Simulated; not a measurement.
# Co4Sn4Dy4, PBE: a self-consistent calculation at fixed positions

Program: an electronic-structure code (development build), plane waves with its own PAW datasets. The cell is strained, with displaced atoms. It was generated, and needn't be a real material.

## Input

Lengths are in Å, energies in eV and positions fractional. Keys for the starting density, mixing and convergence are left out.

```yaml
crystal:
  lattice:
    - [7.160837, 0.148169, -0.306889]
    - [0.094128, 4.598039, -0.047483]
    - [-0.320526, -0.078067, 7.36035]
  atoms:
    - { symbol: Co, position: [0.167924, 0.262146, 0.560206] }
    - { symbol: Co, position: [0.346409, 0.748286, 0.058061] }
    - { symbol: Co, position: [0.662061, 0.259958, 0.947057] }
    - { symbol: Co, position: [0.840145, 0.753625, 0.444513] }
    - { symbol: Sn, position: [0.834723, 0.250761, 0.579289] }
    - { symbol: Sn, position: [0.678876, 0.754172, 0.06715] }
    - { symbol: Sn, position: [0.335535, 0.244515, 0.93143] }
    - { symbol: Sn, position: [0.170234, 0.754347, 0.43359] }
    - { symbol: Dy, position: [0.023486, 0.247624, 0.201925] }
    - { symbol: Dy, position: [0.468748, 0.748253, 0.710316] }
    - { symbol: Dy, position: [0.52325, 0.250858, 0.289639] }
    - { symbol: Dy, position: [0.974358, 0.760412, 0.786198] }
kpoints:
  mp_grid: { grid: [3, 4, 3], shift: [0.0, 0.0, 0.0] }
magnetization:
  spin_polarized: false
scf:
  occupations: { method: fermi_dirac }
  lower_state_search: "off"
hamiltonian:
  pseudopotentials: { kind: paw }
  xc: pbe
basis:
  ecutwfc: 420
```

## Result

- Free energy: -87010.3244 eV per cell, -7250.8604 eV per atom (its zero depends on the PAW datasets)
- Energy extrapolated to zero smearing: -87008.7456 eV per cell
- Valence electrons: 204
- k-points at the start of the run: 19
- Spin: not polarised

Electrons near each atom are the smooth valence density's integral over a sphere (radii in Å: Co 1.39, Sn 1.40, Dy 1.40). The spheres may overlap, only waves up to 11 Å⁻¹ are summed, and the values aren't ionic charges.

| Atom | Electrons |
|---|---|
| Co 1 | 16.83 |
| Co 2 | 16.85 |
| Co 3 | 16.90 |
| Co 4 | 16.85 |
| Sn 5 | 12.64 |
| Sn 6 | 12.65 |
| Sn 7 | 12.68 |
| Sn 8 | 12.67 |
| Dy 9 | 17.97 |
| Dy 10 | 18.04 |
| Dy 11 | 18.00 |
| Dy 12 | 18.05 |

Long-wave Fourier components of the smooth valence density, as its integral over the cell times exp(-iG·r), in electrons:

| h k l | d, Å | Re | Im |
|---|---|---|---|
| 0 0 1 | 7.339 | 1.05 | 1.34 |
| 1 0 0 | 7.136 | -0.38 | -0.27 |
| 1 0 -1 | 5.350 | -34.6 | 0.85 |
| 1 0 1 | 4.910 | -32.5 | 2.86 |
| 0 1 0 | 4.595 | 0.06 | 0.05 |
| 1 1 0 | 3.935 | 1.15 | 0.99 |
| 0 1 -1 | 3.927 | 21.2 | -1.54 |
| 0 1 1 | 3.863 | -20.2 | -1.90 |
| 1 -1 0 | 3.795 | 1.67 | -0.19 |
| 0 0 2 | 3.670 | 16.0 | -4.01 |
| 2 0 0 | 3.568 | 9.77 | 4.21 |
| 1 1 -1 | 3.563 | 11.9 | -3.92 |
| 1 -1 -1 | 3.414 | -10.6 | -0.12 |
| 1 0 -2 | 3.383 | 8.90 | 2.72 |

This state isn't known to be the ground state.
